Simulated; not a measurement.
# Mg2Se2, r2SCAN: a self-consistent calculation at fixed positions

Program: an electronic-structure code (development build), plane waves with its own PAW datasets. The cell is strained, with displaced atoms. It was generated, and needn't be a real material.

## Input

Lengths are in Å, energies in eV and positions fractional. Keys for the starting density, mixing and convergence are left out.

```yaml
crystal:
  lattice:
    - [-2.629167, 5.361347, 2.707407]
    - [2.70218, 0.031738, 2.716944]
    - [2.730064, 2.729195, 0.003854]
  atoms:
    - { symbol: Mg, position: [0.999275, 0.985265, 0.007851] }
    - { symbol: Mg, position: [0.497564, 0.504349, 0.993399] }
    - { symbol: Se, position: [0.249114, 0.757615, 0.498714] }
    - { symbol: Se, position: [0.752806, 0.251944, 0.501604] }
kpoints:
  mp_grid: { grid: [3, 6, 6], shift: [0.5, 0.5, 0.0] }
magnetization:
  spin_polarized: false
scf:
  occupations: { method: fermi_dirac }
  lower_state_search: "off"
hamiltonian:
  pseudopotentials: { kind: paw }
  xc: r2scan
basis:
  ecutwfc: 500
```

## Result

- Free energy: -14814.8712 eV per cell, -3703.7178 eV per atom (its zero depends on the PAW datasets)
- Energy extrapolated to zero smearing: -14814.8712 eV per cell
- Valence electrons: 52
- k-points at the start of the run: 54
- Spin: not polarised

Electrons near each atom are the smooth valence density's integral over a sphere (radii in Å: Mg 1.40, Se 1.40). The spheres may overlap, only waves up to 11 Å⁻¹ are summed, and the values aren't ionic charges.

| Atom | Electrons |
|---|---|
| Mg 1 | 8.96 |
| Mg 2 | 8.93 |
| Se 3 | 15.29 |
| Se 4 | 15.29 |

Long-wave Fourier components of the smooth valence density, as its integral over the cell times exp(-iG·r), in electrons:

| h k l | d, Å | Re | Im |
|---|---|---|---|
| 1 0 0 | 6.184 | 0.34 | -0.09 |
| 0 1 1 | 3.279 | -0.21 | 0.22 |
| 1 0 1 | 3.275 | -0.47 | -0.74 |
| 0 1 0 | 3.264 | 0.39 | 0.87 |
| 1 1 1 | 3.148 | -8.29 | 1.42 |
| 0 0 1 | 3.142 | -8.29 | -0.03 |
| 1 -1 0 | 3.099 | -8.16 | -0.87 |
| 2 0 0 | 3.092 | -8.12 | 0.56 |
| 1 1 0 | 2.713 | 33.8 | -0.15 |
| 1 -1 -1 | 2.697 | 33.7 | 0.25 |
| 2 0 1 | 2.696 | 33.7 | -0.05 |
| 2 1 1 | 2.492 | -0.28 | 0.06 |
| 1 0 -1 | 2.488 | -0.05 | 0.53 |
| 2 -1 0 | 2.449 | -0.79 | -0.93 |

This state isn't known to be the ground state.
